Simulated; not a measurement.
# P2I6, PBE: a self-consistent calculation at fixed positions

Program: an electronic-structure code (development build), plane waves with its own PAW datasets. The cell is a known structure type with other elements put in, at an estimated volume. It was generated, and needn't be a real material. It carries a charge of +1 e.

## Input

Lengths are in Å, energies in eV and positions fractional. Keys for the starting density, mixing and convergence are left out.

```yaml
crystal:
  lattice:
    - [3.56028, 6.166584, 0.0]
    - [-3.56028, 6.166584, 0.0]
    - [0.0, -4.111056, 7.05865]
  atoms:
    - { symbol: P, position: [0.1985, 0.1985, 0.5955], spin: 0.125 }
    - { symbol: P, position: [0.8015, 0.8015, 0.4045], spin: 0.125 }
    - { symbol: I, position: [0.4307, 0.067, 0.2466], spin: 0.125 }
    - { symbol: I, position: [0.7489, 0.4307, 0.2466], spin: 0.125 }
    - { symbol: I, position: [0.067, 0.7489, 0.2466], spin: 0.125 }
    - { symbol: I, position: [0.5693, 0.933, 0.7534], spin: 0.125 }
    - { symbol: I, position: [0.2511, 0.5693, 0.7534], spin: 0.125 }
    - { symbol: I, position: [0.933, 0.2511, 0.7534], spin: 0.125 }
kpoints:
  mp_grid: { grid: [3, 3, 3], shift: [0.0, 0.0, 0.5] }
magnetization:
  spin_polarized: true
scf:
  occupations: { method: fermi_dirac, width: 0.0448 }
hamiltonian:
  pseudopotentials: { kind: paw }
  xc: pbe
basis:
  ecutwfc: 420
total_charge: 1.0
```

## Result

- Free energy: -46593.5277 eV per cell, -5824.1910 eV per atom (its zero depends on the PAW datasets)
- Energy extrapolated to zero smearing: -46593.5006 eV per cell
- Valence electrons: 111
- k-points at the start of the run: 6
- Spin: collinear, with every site's spin moment under 0.01 μB

Electrons near each atom are the smooth valence density's integral over a sphere (radii in Å: P 1.39, I 1.40). The spheres may overlap, only waves up to 11 Å⁻¹ are summed, and the values aren't ionic charges.

| Atom | Electrons |
|---|---|
| P 1 | 4.20 |
| P 2 | 4.20 |
| I 3 | 14.98 |
| I 4 | 14.98 |
| I 5 | 14.98 |
| I 6 | 14.98 |
| I 7 | 14.98 |
| I 8 | 14.98 |

Long-wave Fourier components of the smooth valence density, as the integral over the cell of the density times exp(-iG·r), in electrons:

| h k l | d, Å | Re | Im |
|---|---|---|---|
| 0 0 1 | 7.059 | -4.75 | 0.00 |
| 1 1 -1 | 5.921 | 2.28 | 0.00 |
| 0 1 0 | 5.921 | 2.28 | 0.00 |
| 1 0 0 | 5.921 | 2.28 | 0.00 |
| 1 1 0 | 5.329 | -10.2 | 0.00 |
| 0 1 -1 | 5.329 | -10.2 | 0.00 |
| 1 0 -1 | 5.329 | -10.2 | 0.00 |
| 0 1 1 | 4.017 | 5.65 | 0.00 |
| 1 0 1 | 4.017 | 5.65 | 0.00 |
| 1 1 -2 | 4.017 | 5.65 | 0.00 |
| 1 2 -1 | 3.560 | -29.5 | 0.00 |
| 2 1 -1 | 3.560 | -29.5 | 0.00 |
| 1 -1 0 | 3.560 | -29.5 | 0.00 |
| 0 0 2 | 3.529 | -66.6 | 0.00 |

This state isn't known to be the ground state.
